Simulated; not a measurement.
# PtMg, a composed functional: a self-consistent calculation at fixed positions

Program: an electronic-structure code (development build), plane waves with its own PAW datasets. The cell is a known structure type with other elements put in, at an estimated volume, with no exact symmetry. It was generated, and needn't be a real material.

## Input

Lengths are in Å, energies in eV and positions fractional. Keys for the starting density, mixing and convergence are left out.

```yaml
crystal:
  lattice:
    - [3.13662385, 0.04708113, -0.01887597]
    - [0.04708113, 3.16954503, -0.11133698]
    - [-0.01887597, -0.11133698, 3.20927221]
  atoms:
    - { symbol: Pt, position: [0.513581, 0.530649, 0.490948] }
    - { symbol: Mg, position: [0.997898, 0.998117, 0.010926] }
kpoints:
  mp_grid: { grid: [6, 6, 6], shift: [0.5, 0.0, 0.5] }
magnetization:
  spin_polarized: false
scf:
  occupations: { method: fermi_dirac }
  lower_state_search: "off"
hamiltonian:
  pseudopotentials: { kind: paw }
  xc: { exchange: { rpbe: 0.68, pbe: 0.32 }, correlation: pbe }
basis:
  ecutwfc: 420
```

## Result

- Free energy: -14459.6734 eV per cell, -7229.8367 eV per atom (its zero depends on the PAW datasets)
- Energy extrapolated to zero smearing: -14459.6609 eV per cell
- Valence electrons: 28
- k-points at the start of the run: 108
- Spin: not polarised

Electrons near each atom are the smooth valence density's integral over a sphere (radii in Å: Pt 1.40, Mg 1.40). The spheres may overlap, only waves up to 11 Å⁻¹ are summed, and the values aren't ionic charges.

| Atom | Electrons |
|---|---|
| Pt 1 | 16.98 |
| Mg 2 | 9.31 |

Long-wave Fourier components of the smooth valence density, as its integral over the cell times exp(-iG·r), in electrons:

| h k l | d, Å | Re | Im |
|---|---|---|---|
| 0 0 1 | 3.203 | -4.21 | -1.17 |
| 0 1 0 | 3.163 | -3.90 | 2.29 |
| 1 0 0 | 3.135 | -4.02 | 1.07 |
| 0 1 -1 | 2.333 | 14.1 | -1.49 |
| 1 1 0 | 2.260 | 13.6 | -1.97 |
| 1 0 -1 | 2.252 | 13.7 | -0.59 |
| 1 0 1 | 2.229 | 13.7 | -0.55 |
| 1 -1 0 | 2.195 | 13.4 | 0.80 |
| 0 1 1 | 2.176 | 13.2 | -1.33 |
| 1 1 -1 | 1.898 | 0.08 | 2.42 |
| 1 -1 1 | 1.846 | 0.05 | -1.26 |
| 1 1 1 | 1.799 | 0.29 | 0.90 |
| 1 -1 -1 | 1.777 | 0.25 | 0.11 |
| 0 0 2 | 1.602 | 8.78 | -0.21 |

This state isn't known to be the ground state.
